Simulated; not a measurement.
# PTm, PBE: a self-consistent calculation at fixed positions

Program: an electronic-structure code (development build), plane waves with its own PAW datasets. The cell is a known structure type with other elements put in, at an estimated volume. It was generated, and needn't be a real material.

## Input

Lengths are in Å, energies in eV and positions fractional. Keys for the starting density, mixing and convergence are left out.

```yaml
crystal:
  lattice:
    - [0.0, 2.866821, 2.866821]
    - [2.866821, 0.0, 2.866821]
    - [2.866821, 2.866821, 0.0]
  atoms:
    - { symbol: P, position: [0.0, 0.0, 0.0] }
    - { symbol: Tm, position: [0.5, 0.5, 0.5] }
kpoints:
  mp_grid: { grid: [5, 5, 5], shift: [0.0, 0.0, 0.0] }
magnetization:
  spin_polarized: false
scf:
  occupations: { method: fermi_dirac }
  lower_state_search: "off"
hamiltonian:
  pseudopotentials: { kind: paw }
  xc: pbe
basis:
  ecutwfc: 420
```

## Result

- Free energy: -13669.6265 eV per cell, -6834.8132 eV per atom (its zero depends on the PAW datasets)
- Energy extrapolated to zero smearing: -13669.4408 eV per cell
- Valence electrons: 28
- k-points at the start of the run: 10
- Spin: not polarised

Electrons near each atom are the smooth valence density's integral over a sphere (radii in Å: P 1.39, Tm 1.40). The spheres may overlap, only waves up to 11 Å⁻¹ are summed, and the values aren't ionic charges.

| Atom | Electrons |
|---|---|
| P 1 | 4.44 |
| Tm 2 | 20.83 |

Long-wave Fourier components of the smooth valence density, as its integral over the cell times exp(-iG·r), in electrons:

| h k l | d, Å | Re | Im |
|---|---|---|---|
| 0 0 1 | 3.310 | -14.4 | 0.00 |
| 0 1 0 | 3.310 | -14.4 | 0.00 |
| 1 0 0 | 3.310 | -14.4 | 0.00 |
| 1 1 1 | 3.310 | -14.4 | 0.00 |
| 0 1 1 | 2.867 | 16.9 | 0.00 |
| 1 0 1 | 2.867 | 16.9 | 0.00 |
| 1 1 0 | 2.867 | 16.9 | 0.00 |
| 0 1 -1 | 2.027 | 12.1 | 0.00 |
| 1 0 -1 | 2.027 | 12.1 | 0.00 |
| 1 1 2 | 2.027 | 12.1 | 0.00 |
| 1 -1 0 | 2.027 | 12.1 | 0.00 |
| 1 2 1 | 2.027 | 12.1 | 0.00 |
| 2 1 1 | 2.027 | 12.1 | 0.00 |
| 0 1 2 | 1.729 | -9.96 | 0.00 |

This state isn't known to be the ground state.
